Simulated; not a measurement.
# MnScF6, r2SCAN +U: a self-consistent calculation at fixed positions

Program: an electronic-structure code (development build), plane waves with its own PAW datasets. The cell is a known structure type with other elements put in, then strained and with its atoms displaced. It was generated, and needn't be a real material.

## Input

Lengths are in Å, energies in eV and positions fractional. Keys for the starting density, mixing and convergence are left out.

```yaml
crystal:
  lattice:
    - [5.520518, 0.088253, 0.125168]
    - [-2.68383, 4.762339, -0.03306]
    - [0.060609, -3.173921, 4.82163]
  atoms:
    - { symbol: Mn, position: [0.497281, 0.002258, 0.502286] }
    - { symbol: Sc, position: [0.983715, 0.990643, 0.000935] }
    - { symbol: F, position: [0.34601, 0.485988, 0.246686] }
    - { symbol: F, position: [0.767167, 0.104737, 0.245128] }
    - { symbol: F, position: [0.131133, 0.889291, 0.233721] }
    - { symbol: F, position: [0.652492, 0.515777, 0.755771] }
    - { symbol: F, position: [0.237066, 0.891464, 0.751466] }
    - { symbol: F, position: [0.854393, 0.098238, 0.760372] }
kpoints:
  mp_grid: { grid: [4, 5, 4], shift: [0.5, 0.0, 0.5] }
magnetization:
  spin_polarized: true
scf:
  occupations: { method: fermi_dirac }
hamiltonian:
  pseudopotentials: { kind: paw }
  xc: r2scan
  hubbard:
    projectors: all-electron-ortho-atomic
    sites: [{ species: Mn, l: d, u_eff: 3.43 }]
basis:
  ecutwfc: 500
```

## Result

- Free energy: -10910.9717 eV per cell, -1363.8715 eV per atom (its zero depends on the PAW datasets)
- Energy extrapolated to zero smearing: -10910.9569 eV per cell
- Valence electrons: 68
- k-points at the start of the run: 40
- Spin: collinear
- Total spin moment of the cell: about 4.0 μB

Electrons near each atom are the smooth valence density's integral over a sphere (radii in Å: Mn 1.40, Sc 1.40, F 0.96). The spheres may overlap, only waves up to 11 Å⁻¹ are summed, and the values aren't ionic charges. The spin moments are the program's own, from other spheres that don't overlap.

| Atom | Electrons | Spin moment, μB |
|---|---|---|
| Mn 1 | 13.62 | 3.84 |
| Sc 2 | 10.15 | 0.00 |
| F 3 | 6.67 | -0.13 |
| F 4 | 6.75 | -0.03 |
| F 5 | 6.73 | -0.01 |
| F 6 | 6.70 | -0.08 |
| F 7 | 6.71 | -0.05 |
| F 8 | 6.73 | 0.00 |

Eigenvalues of the Hubbard occupation matrices (spin up; spin down):

- Mn 1 3d: 0.53 0.98 0.99 0.99 0.99; 0.03 0.03 0.03 0.09 0.10

Long-wave Fourier components of the smooth valence density, as its integral over the cell times exp(-iG·r), in electrons:

| h k l | d, Å | Re | Im |
|---|---|---|---|
| 0 0 1 | 4.837 | -2.31 | 0.16 |
| 1 0 0 | 4.663 | -1.82 | 0.94 |
| 0 1 -1 | 4.546 | -2.02 | 0.36 |
| 1 -1 0 | 4.444 | -2.17 | 0.24 |
| 0 1 0 | 4.027 | 26.2 | 0.86 |
| 1 -1 1 | 4.018 | 26.5 | 0.04 |
| 1 0 -1 | 3.949 | 26.4 | 1.86 |
| 1 0 1 | 2.971 | 10.1 | 0.12 |
| 0 1 -2 | 2.880 | 8.77 | 0.75 |
| 1 -1 -1 | 2.831 | 9.34 | 0.79 |
| 1 1 -1 | 2.808 | 2.08 | 1.40 |
| 2 -1 0 | 2.757 | 1.02 | 1.32 |
| 1 -2 1 | 2.732 | 1.93 | 0.15 |
| 1 -1 2 | 2.510 | -6.01 | 0.08 |

This state isn't known to be the ground state.
